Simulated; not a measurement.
# Se4Pr2Rb2, a composed functional +U: a self-consistent calculation at fixed positions

Program: an electronic-structure code (development build), plane waves with its own PAW datasets. The cell matches entry 4318771 of the Crystallography Open Database, at 1.039 times its volume per atom.

## Input

Lengths are in Å, energies in eV and positions fractional. Keys for the starting density, mixing and convergence are left out.

```yaml
crystal:
  lattice:
    - [0.0, 2.54526831, 15.97338542]
    - [-2.20426641, -1.27263416, 15.97338542]
    - [2.20426641, -1.27263416, 15.97338542]
  atoms:
    - { symbol: Se, position: [0.117105, 0.117105, 0.117105] }
    - { symbol: Se, position: [0.617105, 0.617105, 0.617105] }
    - { symbol: Se, position: [0.382895, 0.382895, 0.382895] }
    - { symbol: Se, position: [0.882895, 0.882895, 0.882895] }
    - { symbol: Pr, position: [0.25, 0.25, 0.25], spin: 2.0 }
    - { symbol: Pr, position: [0.75, 0.75, 0.75], spin: -2.0 }
    - { symbol: Rb, position: [0.0, 0.0, 0.0] }
    - { symbol: Rb, position: [0.5, 0.5, 0.5] }
kpoints:
  mp_grid: { grid: [5, 5, 5], shift: [0.5, 0.5, 0.5] }
magnetization:
  spin_polarized: true
scf:
  occupations: { method: gaussian, width: 0.1004 }
hamiltonian:
  pseudopotentials: { kind: paw }
  xc:
    exchange: { pbe: { weight: 1.0, kappa: 0.993, mu: 0.2022 } }
    correlation: { lda: 1.0 }
  hubbard: { projectors: atomic, sites: [{ species: Pr, l: f, u_eff: 5.53 }] }
total_charge: 1
basis:
  ecutwfc: 420
```

## Result

- Free energy: -42598.3237 eV per cell, -5324.7905 eV per atom (its zero depends on the PAW datasets)
- Energy extrapolated to zero smearing: -42598.3121 eV per cell
- Valence electrons: 107
- k-points at the start of the run: 19
- Spin: collinear
- Total spin moment of the cell: about 0.0 μB

Electrons near each atom are the smooth valence density's integral over a sphere (radii in Å: Se 1.40, Pr 1.40, Rb 1.40). The spheres may overlap, only waves up to 11 Å⁻¹ are summed, and the values aren't ionic charges. The spin moments are the program's own, from other spheres that don't overlap.

| Atom | Electrons | Spin moment, μB |
|---|---|---|
| Se 1 | 15.05 | 0.14 |
| Se 2 | 15.05 | -0.14 |
| Se 3 | 15.05 | 0.14 |
| Se 4 | 15.05 | -0.14 |
| Pr 5 | 10.24 | 1.98 |
| Pr 6 | 10.24 | -1.98 |
| Rb 7 | 7.48 | 0.00 |
| Rb 8 | 7.48 | 0.00 |

Long-wave Fourier components of the smooth valence density, as its integral over the cell times exp(-iG·r), in electrons:

| h k l | d, Å | Re | Im |
|---|---|---|---|
| 2 2 2 | 7.987 | -24.4 | 0.00 |
| 4 4 4 | 3.993 | -16.0 | 0.00 |
| 1 0 1 | 3.770 | 1.24 | 0.00 |
| 1 1 0 | 3.770 | 1.24 | 0.00 |
| 0 1 1 | 3.770 | 1.24 | 0.00 |
| 1 1 2 | 3.638 | -23.8 | 0.00 |
| 1 2 1 | 3.638 | -23.8 | 0.00 |
| 2 1 1 | 3.638 | -23.8 | 0.00 |
| 2 3 3 | 3.220 | 63.6 | 0.00 |
| 3 2 3 | 3.220 | 63.6 | 0.00 |
| 3 3 2 | 3.220 | 63.6 | 0.00 |
| 3 3 4 | 2.986 | 18.1 | 0.00 |
| 3 4 3 | 2.986 | 18.1 | 0.00 |
| 4 3 3 | 2.986 | 18.1 | 0.00 |

This state isn't known to be the ground state. An open f shell has many self-consistent states, and a run often ends in a higher one.
